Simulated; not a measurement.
# Sr2SbMnO6, BLYP: a self-consistent calculation at fixed positions

Program: an electronic-structure code (development build), plane waves with its own PAW datasets. The cell matches entry 2101591 of the Crystallography Open Database, at 1.008 times its volume per atom.

## Input

Lengths are in Å, energies in eV and positions fractional. Keys for the starting density, mixing and convergence are left out.

```yaml
crystal:
  lattice:
    - [0.0, 5.540406, 0.0]
    - [5.540406, 0.0, 0.0]
    - [2.770203, 2.770203, -4.029978]
  atoms:
    - { symbol: Sr, position: [0.258, 0.758, 0.484] }
    - { symbol: Sr, position: [0.758, 0.258, 0.484] }
    - { symbol: Sb, position: [0.001, 0.001, 0.998] }
    - { symbol: Mn, position: [0.496, 0.496, 0.008] }
    - { symbol: O, position: [0.767, 0.767, 0.466] }
    - { symbol: O, position: [0.232, 0.232, 0.536] }
    - { symbol: O, position: [0.263, 0.263, 0.956] }
    - { symbol: O, position: [0.263, 0.781, 0.956] }
    - { symbol: O, position: [0.781, 0.781, 0.956] }
    - { symbol: O, position: [0.781, 0.263, 0.956] }
kpoints:
  mp_grid: { grid: [4, 4, 5], shift: [0.5, 0.5, 0.5] }
magnetization:
  spin_polarized: false
scf:
  occupations: { method: fermi_dirac }
  lower_state_search: "off"
hamiltonian:
  pseudopotentials: { kind: paw }
  xc: blyp
basis:
  ecutwfc: 420
```

## Result

- Free energy: -20940.5689 eV per cell, -2094.0569 eV per atom (its zero depends on the PAW datasets)
- Energy extrapolated to zero smearing: -20940.4210 eV per cell
- Valence electrons: 86
- k-points at the start of the run: 26
- Spin: not polarised

Electrons near each atom are the smooth valence density's integral over a sphere (radii in Å: Sr 1.40, Sb 1.40, Mn 1.40, O 0.95). The spheres may overlap, only waves up to 11 Å⁻¹ are summed, and the values aren't ionic charges.

| Atom | Electrons |
|---|---|
| Sr 1 | 8.04 |
| Sr 2 | 8.04 |
| Sb 3 | 14.86 |
| Mn 4 | 14.61 |
| O 5 | 5.78 |
| O 6 | 5.81 |
| O 7 | 5.79 |
| O 8 | 5.79 |
| O 9 | 5.79 |
| O 10 | 5.79 |

Long-wave Fourier components of the smooth valence density, as the integral over the cell of the density times exp(-iG·r), in electrons:

| h k l | d, Å | Re | Im |
|---|---|---|---|
| 0 1 0 | 4.566 | 1.29 | -0.56 |
| 0 1 1 | 4.566 | 1.29 | 0.56 |
| 1 0 0 | 4.566 | 1.29 | -0.56 |
| 1 0 1 | 4.566 | 1.29 | 0.56 |
| 0 0 1 | 4.030 | 20.0 | 4.07 |
| 1 1 1 | 3.918 | 20.4 | 0.00 |
| 1 -1 0 | 3.918 | 20.4 | 0.00 |
| 1 1 0 | 2.809 | 18.2 | -0.48 |
| 1 1 2 | 2.809 | 18.2 | 0.48 |
| 1 -1 1 | 2.809 | 18.2 | 0.48 |
| 1 -1 -1 | 2.809 | 18.2 | -0.48 |
| 0 2 1 | 2.770 | 17.8 | 0.00 |
| 2 0 1 | 2.770 | 17.8 | 0.00 |
| 0 1 2 | 2.417 | -3.31 | 1.19 |

This state isn't known to be the ground state. Spin polarisation was switched off, and a magnetic state may lie much lower.
